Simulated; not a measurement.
# Pt2Bi2, revPBE with spin-orbit coupling: a self-consistent calculation at fixed positions

Program: an electronic-structure code (development build), plane waves with its own PAW datasets. The cell matches entry 9008911 of the Crystallography Open Database, at 0.986 times its volume per atom.

## Input

Lengths are in Å, energies in eV and positions fractional. Keys for the starting density, mixing and convergence are left out.

```yaml
crystal:
  lattice:
    - [4.29408269, 0.0, 0.0]
    - [-2.14704135, 3.71878508, 0.0]
    - [0.0, 0.0, 5.46338679]
  atoms:
    - { symbol: Pt, position: [0.0, 0.0, 0.0] }
    - { symbol: Pt, position: [0.0, 0.0, 0.5] }
    - { symbol: Bi, position: [0.33333, 0.66667, 0.25] }
    - { symbol: Bi, position: [0.66666, 0.33333, 0.75] }
kpoints:
  mp_grid: { grid: [5, 5, 4], shift: [0.0, 0.0, 0.0] }
magnetization:
  noncollinear: true
  spin_orbit: true
scf:
  occupations: { method: fermi_dirac }
hamiltonian:
  pseudopotentials: { kind: paw_fr }
  xc: revpbe
basis:
  ecutwfc: 420
```

## Result

- Free energy: -50034.0362 eV per cell, -12508.5091 eV per atom (its zero depends on the PAW datasets)
- Energy extrapolated to zero smearing: -50034.0014 eV per cell
- Valence electrons: 66
- k-points at the start of the run: 15
- Spin: spinor wavefunctions, with every site's spin moment under 0.01 μB

Electrons near each atom are the smooth valence density's integral over a sphere (radii in Å: Pt 1.40, Bi 1.40). The spheres may overlap, only waves up to 11 Å⁻¹ are summed, and the values aren't ionic charges.

| Atom | Electrons |
|---|---|
| Pt 1 | 17.11 |
| Pt 2 | 17.11 |
| Bi 3 | 12.95 |
| Bi 4 | 12.95 |

Long-wave Fourier components of the smooth valence density, as its integral over the cell times exp(-iG·r), in electrons:

| h k l | d, Å | Re | Im |
|---|---|---|---|
| 0 1 0 | 3.719 | 16.1 | 0.00 |
| 1 0 0 | 3.719 | 16.1 | 0.00 |
| 1 -1 0 | 3.719 | 16.1 | 0.00 |
| 0 1 1 | 3.074 | 14.0 | 0.00 |
| 0 1 -1 | 3.074 | -14.0 | 0.00 |
| 1 0 1 | 3.074 | -14.0 | 0.00 |
| 1 0 -1 | 3.074 | 14.0 | 0.00 |
| 1 -1 1 | 3.074 | 14.0 | 0.00 |
| 1 -1 -1 | 3.074 | -14.0 | 0.00 |
| 0 0 2 | 2.732 | 5.66 | 0.00 |
| 0 1 2 | 2.202 | 20.1 | 0.00 |
| 0 1 -2 | 2.202 | 20.1 | 0.00 |
| 1 0 2 | 2.202 | 20.1 | 0.00 |
| 1 0 -2 | 2.202 | 20.1 | 0.00 |

This state isn't known to be the ground state.
